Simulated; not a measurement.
# VSi2, PBE: a self-consistent calculation at fixed positions

Program: an electronic-structure code (development build), plane waves with its own PAW datasets. The cell is a known structure type with other elements put in, then strained and with its atoms displaced. It was generated, and needn't be a real material.

## Input

Lengths are in Å, energies in eV and positions fractional. Keys for the starting density, mixing and convergence are left out.

```yaml
crystal:
  lattice:
    - [1.80773, 3.174441, 0.003674]
    - [-1.818901, 3.180891, 0.042845]
    - [-0.040791, 0.027968, 3.767425]
  atoms:
    - { symbol: V, position: [0.962878, 0.013197, 0.019911] }
    - { symbol: Si, position: [0.359702, 0.322306, 0.485535] }
    - { symbol: Si, position: [0.688858, 0.615483, 0.475989] }
kpoints:
  mp_grid: { grid: [6, 6, 5], shift: [0.5, 0.5, 0.5] }
magnetization:
  spin_polarized: false
scf:
  occupations: { method: fermi_dirac }
  lower_state_search: "off"
hamiltonian:
  pseudopotentials: { kind: paw }
  xc: pbe
basis:
  ecutwfc: 420
```

## Result

- Free energy: -4181.6304 eV per cell, -1393.8768 eV per atom (its zero depends on the PAW datasets)
- Energy extrapolated to zero smearing: -4181.5690 eV per cell
- Valence electrons: 21
- k-points at the start of the run: 90
- Spin: not polarised

Electrons near each atom are the smooth valence density's integral over a sphere (radii in Å: V 1.40, Si 1.40). The spheres may overlap, only waves up to 11 Å⁻¹ are summed, and the values aren't ionic charges.

| Atom | Electrons |
|---|---|
| V 1 | 12.04 |
| Si 2 | 4.26 |
| Si 3 | 4.26 |

Long-wave Fourier components of the smooth valence density, as its integral over the cell times exp(-iG·r), in electrons:

| h k l | d, Å | Re | Im |
|---|---|---|---|
| 0 0 1 | 3.767 | 5.88 | -1.69 |
| 1 1 0 | 3.177 | 7.66 | 1.28 |
| 0 1 0 | 3.154 | 7.05 | -1.08 |
| 1 0 0 | 3.145 | 7.09 | 2.26 |
| 0 1 1 | 2.450 | 7.53 | -1.28 |
| 1 1 1 | 2.446 | 7.35 | 0.20 |
| 1 0 -1 | 2.428 | 6.97 | 2.36 |
| 1 1 -1 | 2.411 | 6.99 | 1.90 |
| 1 0 1 | 2.401 | 7.37 | 0.71 |
| 0 1 -1 | 2.388 | 7.41 | 0.35 |
| 0 0 2 | 1.883 | 5.13 | -1.27 |
| 1 2 0 | 1.832 | 4.88 | 0.29 |
| 2 1 0 | 1.826 | 4.44 | 1.95 |
| 1 -1 0 | 1.813 | 4.57 | 1.66 |

This state isn't known to be the ground state.
